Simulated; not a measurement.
# Au8In4Hg2, r2SCAN: a self-consistent calculation at fixed positions

Program: an electronic-structure code (development build), plane waves with its own PAW datasets. The cell is a known structure type with other elements put in, at an estimated volume. It was generated, and needn't be a real material.

## Input

Lengths are in Å, energies in eV and positions fractional. Keys for the starting density, mixing and convergence are left out.

```yaml
crystal:
  lattice:
    - [-4.302574, 4.302574, 4.1541]
    - [4.302574, -4.302574, 4.1541]
    - [4.302574, 4.302574, -4.1541]
  atoms:
    - { symbol: Au, position: [0.98457, 0.48457, 0.79966] }
    - { symbol: Au, position: [0.48457, 0.68491, 0.5] }
    - { symbol: Au, position: [0.68491, 0.18491, 0.20034] }
    - { symbol: Au, position: [0.18491, 0.98457, 0.5] }
    - { symbol: Au, position: [0.51543, 0.31509, 0.5] }
    - { symbol: Au, position: [0.01543, 0.51543, 0.20034] }
    - { symbol: Au, position: [0.81509, 0.01543, 0.5] }
    - { symbol: Au, position: [0.31509, 0.81509, 0.79966] }
    - { symbol: In, position: [0.6466, 0.1466, 0.7932] }
    - { symbol: In, position: [0.1466, 0.3534, 0.5] }
    - { symbol: In, position: [0.3534, 0.8534, 0.2068] }
    - { symbol: In, position: [0.8534, 0.6466, 0.5] }
    - { symbol: Hg, position: [0.25, 0.25, 0.0] }
    - { symbol: Hg, position: [0.75, 0.75, 0.0] }
kpoints:
  mp_grid: { grid: [3, 3, 3], shift: [0.0, 0.0, 0.0] }
magnetization:
  spin_polarized: false
scf:
  occupations: { method: fermi_dirac, width: 0.0755 }
  lower_state_search: "off"
hamiltonian:
  pseudopotentials: { kind: paw }
  xc: r2scan
basis:
  ecutwfc: 500
```

## Result

- Free energy: -155412.6469 eV per cell, -11100.9033 eV per atom (its zero depends on the PAW datasets)
- Energy extrapolated to zero smearing: -155412.6127 eV per cell
- Valence electrons: 244
- k-points at the start of the run: 6
- Spin: not polarised

Electrons near each atom are the smooth valence density's integral over a sphere (radii in Å: Au 1.40, In 1.40, Hg 1.40). The spheres may overlap, only waves up to 11 Å⁻¹ are summed, and the values aren't ionic charges.

| Atom | Electrons |
|---|---|
| Au 1 | 17.92 |
| Au 2 | 17.92 |
| Au 3 | 17.92 |
| Au 4 | 17.92 |
| Au 5 | 17.92 |
| Au 6 | 17.92 |
| Au 7 | 17.92 |
| Au 8 | 17.92 |
| In 9 | 11.48 |
| In 10 | 11.48 |
| In 11 | 11.48 |
| In 12 | 11.48 |
| Hg 13 | 18.47 |
| Hg 14 | 18.47 |

Long-wave Fourier components of the smooth valence density, as its integral over the cell times exp(-iG·r), in electrons:

| h k l | d, Å | Re | Im |
|---|---|---|---|
| 0 0 1 | 6.085 | -27.4 | 0.00 |
| 1 -1 0 | 6.085 | -27.4 | 0.00 |
| 1 -1 1 | 4.303 | -15.5 | 0.00 |
| 1 -1 -1 | 4.303 | -15.5 | 0.00 |
| 1 1 -1 | 4.154 | -49.7 | 0.00 |
| 0 1 1 | 3.492 | -15.3 | 0.00 |
| 0 1 -2 | 3.492 | 15.3 | 0.00 |
| 1 0 1 | 3.492 | 15.3 | 0.00 |
| 1 0 -2 | 3.492 | -15.3 | 0.00 |
| 1 -2 0 | 3.492 | 15.3 | 0.00 |
| 1 -2 1 | 3.492 | -15.3 | 0.00 |
| 2 -1 0 | 3.492 | -15.3 | 0.00 |
| 2 -1 -1 | 3.492 | 15.3 | 0.00 |
| 0 2 -1 | 3.431 | -22.6 | 0.00 |

This state isn't known to be the ground state.
